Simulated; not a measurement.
# Co2Cr4, r2SCAN: a self-consistent calculation at fixed positions

Program: an electronic-structure code (development build), plane waves with its own PAW datasets. The cell is strained, with displaced atoms. It was generated, and needn't be a real material.

## Input

Lengths are in Å, energies in eV and positions fractional. Keys for the starting density, mixing and convergence are left out.

```yaml
crystal:
  lattice:
    - [0.033326, 4.131375, 4.13817]
    - [4.161148, -0.051994, 4.223491]
    - [4.196147, 4.251695, -0.086994]
  atoms:
    - { symbol: Co, position: [0.038048, 0.967847, 0.988962] }
    - { symbol: Co, position: [0.23098, 0.253694, 0.246891] }
    - { symbol: Cr, position: [0.623558, 0.614665, 0.640274] }
    - { symbol: Cr, position: [0.130733, 0.586092, 0.662591] }
    - { symbol: Cr, position: [0.626532, 0.587917, 0.145798] }
    - { symbol: Cr, position: [0.596564, 0.126566, 0.628163] }
kpoints:
  mp_grid: { grid: [4, 4, 4], shift: [0.5, 0.5, 0.5] }
magnetization:
  spin_polarized: false
scf:
  occupations: { method: gaussian, width: 0.0126 }
  lower_state_search: "off"
hamiltonian:
  pseudopotentials: { kind: paw }
  xc: r2scan
basis:
  ecutwfc: 500
```

## Result

- Free energy: -23772.9642 eV per cell, -3962.1607 eV per atom (its zero depends on the PAW datasets)
- Energy extrapolated to zero smearing: -23772.9636 eV per cell
- Valence electrons: 90
- k-points at the start of the run: 32
- Spin: not polarised

Electrons near each atom are the smooth valence density's integral over a sphere (radii in Å: Co 1.39, Cr 1.40). The spheres may overlap, only waves up to 11 Å⁻¹ are summed, and the values aren't ionic charges.

| Atom | Electrons |
|---|---|
| Co 1 | 15.76 |
| Co 2 | 15.75 |
| Cr 3 | 12.69 |
| Cr 4 | 12.71 |
| Cr 5 | 12.65 |
| Cr 6 | 12.69 |

Long-wave Fourier components of the smooth valence density, as its integral over the cell times exp(-iG·r), in electrons:

| h k l | d, Å | Re | Im |
|---|---|---|---|
| 0 0 1 | 4.943 | 0.62 | 4.36 |
| 0 1 0 | 4.888 | -6.42 | -0.42 |
| 1 1 1 | 4.810 | -1.27 | -3.07 |
| 1 0 0 | 4.759 | -1.89 | -3.75 |
| 1 1 0 | 4.222 | -0.83 | -2.02 |
| 1 0 1 | 4.215 | 5.36 | -4.79 |
| 0 1 1 | 4.162 | -1.58 | 3.86 |
| 0 1 -1 | 3.045 | 24.7 | 3.60 |
| 1 1 2 | 2.986 | 24.7 | 3.22 |
| 1 2 1 | 2.964 | 24.1 | 7.41 |
| 1 0 -1 | 2.964 | 24.4 | -2.66 |
| 1 -1 0 | 2.937 | 23.9 | -5.46 |
| 2 1 1 | 2.924 | 23.8 | 4.77 |
| 1 0 2 | 2.579 | 20.5 | 23.3 |

This state isn't known to be the ground state.
